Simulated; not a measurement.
# I, r2SCAN: a self-consistent calculation at fixed positions

Program: an electronic-structure code (development build), plane waves with its own PAW datasets. The system is an isolated atom, molecule or cluster in a periodic box.

## Input

Lengths are in Å, energies in eV and positions fractional. Keys for the starting density, mixing and convergence are left out.

```yaml
crystal:
  lattice:
    - [10.275239, 0.0, 0.0]
    - [0.0, 8.427389, 0.0]
    - [0.0, 0.0, 10.032696]
  atoms:
    - { symbol: I, position: [0.809125, 0.926682, 0.53493] }
kpoints:
  mp_grid: { grid: [1, 1, 1], shift: [0.0, 0.0, 0.0] }
magnetization:
  spin_polarized: false
scf:
  occupations: { method: fermi_dirac, width: 0.0694 }
  lower_state_search: "off"
hamiltonian:
  pseudopotentials: { kind: paw }
  xc: r2scan
basis:
  ecutwfc: 500
```

## Result

- Free energy: -7526.5112 eV per cell, -7526.5112 eV per atom (its zero depends on the PAW datasets)
- Energy extrapolated to zero smearing: -7526.4174 eV per cell
- Valence electrons: 17
- k-points at the start of the run: 1
- Spin: not polarised

Electrons near each atom are the smooth valence density's integral over a sphere (radii in Å: I 1.40). The spheres may overlap, only waves up to 11 Å⁻¹ are summed, and the values aren't ionic charges.

| Atom | Electrons |
|---|---|
| I 1 | 14.88 |

Long-wave Fourier components of the smooth valence density, as its integral over the cell times exp(-iG·r), in electrons:

| h k l | d, Å | Re | Im |
|---|---|---|---|
| 1 0 0 | 10.275 | 5.85 | 15.0 |
| 0 0 1 | 10.033 | -15.7 | 3.50 |
| 0 1 0 | 8.427 | 14.1 | 6.98 |
| 1 0 1 | 7.178 | -8.50 | -12.7 |
| 1 0 -1 | 7.178 | -2.31 | -15.1 |
| 1 1 0 | 6.516 | -1.33 | 14.9 |
| 1 -1 0 | 6.516 | 11.0 | 10.0 |
| 0 1 1 | 6.453 | -14.4 | -3.55 |
| 0 1 -1 | 6.453 | -11.6 | -9.36 |
| 1 1 1 | 5.465 | -1.84 | -14.0 |
| 1 1 -1 | 5.465 | 4.30 | -13.5 |
| 1 -1 1 | 5.465 | -12.3 | -7.03 |
| 1 -1 -1 | 5.465 | -8.15 | -11.6 |
| 2 0 0 | 5.138 | -10.2 | 9.37 |

This state isn't known to be the ground state.
